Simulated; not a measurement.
# CeAu2In, r2SCAN: a self-consistent calculation at fixed positions

Program: an electronic-structure code (development build), plane waves with its own PAW datasets. The cell is strained, with displaced atoms. It was generated, and needn't be a real material.

## Input

Lengths are in Å, energies in eV and positions fractional. Keys for the starting density, mixing and convergence are left out.

```yaml
crystal:
  lattice:
    - [0.036597, 3.534314, 3.570736]
    - [3.593702, 0.018628, 3.588705]
    - [3.592031, 3.550613, 0.020298]
  atoms:
    - { symbol: Ce, position: [0.997056, 0.029523, 0.964346] }
    - { symbol: Au, position: [0.206697, 0.2435, 0.227656] }
    - { symbol: Au, position: [0.786489, 0.735533, 0.747929] }
    - { symbol: In, position: [0.516752, 0.51431, 0.501064] }
kpoints:
  mp_grid: { grid: [5, 5, 5], shift: [0.5, 0.0, 0.0] }
magnetization:
  spin_polarized: false
scf:
  occupations: { method: gaussian, width: 0.1601 }
  lower_state_search: standard
hamiltonian:
  pseudopotentials: { kind: paw }
  xc: r2scan
basis:
  ecutwfc: 500
```

## Result

- Free energy: -38531.0178 eV per cell, -9632.7544 eV per atom (its zero depends on the PAW datasets)
- Energy extrapolated to zero smearing: -38530.9808 eV per cell
- Valence electrons: 63
- k-points at the start of the run: 63
- Spin: not polarised

Electrons near each atom are the smooth valence density's integral over a sphere (radii in Å: Ce 1.40, Au 1.40, In 1.40). The spheres may overlap, only waves up to 11 Å⁻¹ are summed, and the values aren't ionic charges.

| Atom | Electrons |
|---|---|
| Ce 1 | 9.32 |
| Au 2 | 17.94 |
| Au 3 | 17.92 |
| In 4 | 11.45 |

Long-wave Fourier components of the smooth valence density, as its integral over the cell times exp(-iG·r), in electrons:

| h k l | d, Å | Re | Im |
|---|---|---|---|
| 1 1 1 | 4.138 | -10.6 | 0.94 |
| 0 1 0 | 4.110 | -3.40 | -0.48 |
| 0 0 1 | 4.107 | -0.92 | 1.76 |
| 1 0 0 | 4.082 | 4.64 | 1.28 |
| 0 1 1 | 3.574 | -12.1 | -4.44 |
| 1 1 0 | 3.569 | -11.8 | -4.96 |
| 1 0 1 | 3.533 | -11.1 | -2.04 |
| 1 2 1 | 2.539 | 27.9 | 2.13 |
| 1 1 2 | 2.525 | 27.1 | 3.96 |
| 1 0 -1 | 2.512 | 28.5 | -2.32 |
| 2 1 1 | 2.512 | 25.6 | 1.43 |
| 0 1 -1 | 2.510 | 28.6 | -1.96 |
| 1 -1 0 | 2.500 | 28.0 | -0.31 |
| 1 2 2 | 2.165 | 1.83 | 3.29 |

This state isn't known to be the ground state.
